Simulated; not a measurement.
# SO4Cr, PBE0: a self-consistent calculation at fixed positions

Program: an electronic-structure code (development build), plane waves with its own PAW datasets. The cell is a known structure type with other elements put in, at an estimated volume. It was generated, and needn't be a real material.

## Input

Lengths are in Å, energies in eV and positions fractional. Keys for the starting density, mixing and convergence are left out.

```yaml
crystal:
  lattice:
    - [0.0, 3.54440167, 3.54440167]
    - [3.54440167, 0.0, 3.54440167]
    - [3.54440167, 3.54440167, 0.0]
  atoms:
    - { symbol: S, position: [0.0, 0.0, 0.0] }
    - { symbol: O, position: [0.88, 0.88, 0.88] }
    - { symbol: O, position: [0.88, 0.88, 0.36] }
    - { symbol: O, position: [0.36, 0.88, 0.88] }
    - { symbol: O, position: [0.88, 0.36, 0.88] }
    - { symbol: Cr, position: [0.75, 0.75, 0.75], spin: 3.0 }
kpoints:
  mp_grid: { grid: [5, 5, 5], shift: [0, 0, 0] }
magnetization:
  spin_polarized: true
scf:
  occupations: { method: fermi_dirac }
hamiltonian:
  pseudopotentials: { kind: paw }
  xc: pbe0
basis:
  ecutwfc: 420
```

## Result

- Free energy: -6539.4410 eV per cell, -1089.9068 eV per atom (its zero depends on the PAW datasets)
- Energy extrapolated to zero smearing: -6539.4409 eV per cell
- Valence electrons: 44
- k-points at the start of the run: 10
- Spin: collinear
- Total spin moment of the cell: about 4.0 μB

Electrons near each atom are the smooth valence density's integral over a sphere (radii in Å: S 1.32, O 0.95, Cr 1.40). The spheres may overlap, only waves up to 11 Å⁻¹ are summed, and the values aren't ionic charges. The spin moments are the program's own, from other spheres that don't overlap.

| Atom | Electrons | Spin moment, μB |
|---|---|---|
| S 1 | 10.25 | 0.10 |
| O 2 | 6.25 | 0.05 |
| O 3 | 6.25 | 0.05 |
| O 4 | 6.25 | 0.05 |
| O 5 | 6.25 | 0.05 |
| Cr 6 | 17.88 | 2.24 |

Long-wave Fourier components of the smooth valence density, as its integral over the cell times exp(-iG·r), in electrons:

| h k l | d, Å | Re | Im |
|---|---|---|---|
| 0 1 0 | 4.093 | 11.4 | 17.7 |
| 1 0 0 | 4.093 | 11.4 | 17.7 |
| 0 0 1 | 4.093 | 11.4 | 17.7 |
| 1 1 1 | 4.093 | 11.4 | -17.7 |
| 1 1 0 | 3.544 | -6.23 | 0.00 |
| 0 1 1 | 3.544 | -6.17 | 0.00 |
| 1 0 1 | 3.544 | -6.23 | 0.00 |
| 1 -1 0 | 2.506 | 9.84 | 0.00 |
| 1 2 1 | 2.506 | 9.84 | 0.00 |
| 2 1 1 | 2.506 | 9.90 | 0.00 |
| 0 1 -1 | 2.506 | 9.90 | 0.00 |
| 1 0 -1 | 2.506 | 9.84 | 0.00 |
| 1 1 2 | 2.506 | 9.84 | 0.00 |
| 1 -1 1 | 2.137 | -3.58 | 2.40 |

This state isn't known to be the ground state. A hybrid can settle in a wrong state on a partly filled d or f shell, so these values are doubtful.
